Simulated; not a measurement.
# SnF2N2H4, PBE: a self-consistent calculation at fixed positions

Program: an electronic-structure code (development build), plane waves with its own PAW datasets. The cell matches entry 1519014 of the Crystallography Open Database, at 0.985 times its volume per atom.

## Input

Lengths are in Å, energies in eV and positions fractional. Keys for the starting density, mixing and convergence are left out.

```yaml
crystal:
  lattice:
    - [0.0, 3.242985, 0.0]
    - [5.337092, -1.621493, 0.0]
    - [1.362746, 0.0, -4.843924]
  atoms:
    - { symbol: Sn, position: [0.0, 0.0, 0.0] }
    - { symbol: F, position: [0.8812, 0.7624, 0.7537] }
    - { symbol: F, position: [0.1188, 0.2376, 0.2463] }
    - { symbol: "N", position: [0.6067, 0.2134, 0.7706] }
    - { symbol: "N", position: [0.3933, 0.7866, 0.2294] }
    - { symbol: H, position: [0.61, 0.22, 0.566] }
    - { symbol: H, position: [0.39, 0.78, 0.434] }
    - { symbol: H, position: [0.701, 0.402, 0.7762] }
    - { symbol: H, position: [0.299, 0.598, 0.2238] }
kpoints:
  mp_grid: { grid: [6, 4, 4], shift: [0.0, 0.5, 0.5] }
magnetization:
  spin_polarized: false
scf:
  occupations: { method: fermi_dirac }
  lower_state_search: "off"
hamiltonian:
  pseudopotentials: { kind: paw }
  xc: pbe
basis:
  ecutwfc: 420
```

## Result

- Free energy: -8475.4723 eV per cell, -941.7191 eV per atom (its zero depends on the PAW datasets)
- Energy extrapolated to zero smearing: -8475.4723 eV per cell
- Valence electrons: 42
- k-points at the start of the run: 48
- Spin: not polarised

Electrons near each atom are the smooth valence density's integral over a sphere (radii in Å: Sn 1.40, F 0.96, N 1.02, H 0.66). The spheres may overlap, only waves up to 11 Å⁻¹ are summed, and the values aren't ionic charges.

| Atom | Electrons |
|---|---|
| Sn 1 | 12.75 |
| F 2 | 6.73 |
| F 3 | 6.73 |
| N 4 | 5.39 |
| N 5 | 5.39 |
| H 6 | 0.94 |
| H 7 | 0.94 |
| H 8 | 0.96 |
| H 9 | 0.96 |

Long-wave Fourier components of the smooth valence density, as its integral over the cell times exp(-iG·r), in electrons:

| h k l | d, Å | Re | Im |
|---|---|---|---|
| 0 1 0 | 5.138 | 13.2 | 0.00 |
| 0 0 1 | 4.844 | 11.1 | 0.00 |
| 0 1 1 | 4.126 | 6.86 | 0.00 |
| 0 1 -1 | 3.127 | 11.3 | 0.00 |
| 1 0 0 | 3.093 | 9.67 | 0.00 |
| 1 -1 0 | 3.093 | 9.67 | 0.00 |
| 1 0 1 | 2.709 | -4.63 | 0.00 |
| 1 -1 -1 | 2.709 | -4.63 | 0.00 |
| 0 2 1 | 2.577 | 7.48 | 0.00 |
| 0 2 0 | 2.569 | -8.91 | 0.00 |
| 1 0 -1 | 2.515 | 18.5 | 0.00 |
| 1 -1 1 | 2.515 | 18.5 | 0.00 |
| 0 1 2 | 2.463 | 6.09 | 0.00 |
| 0 0 2 | 2.422 | -8.69 | 0.00 |

This state isn't known to be the ground state.
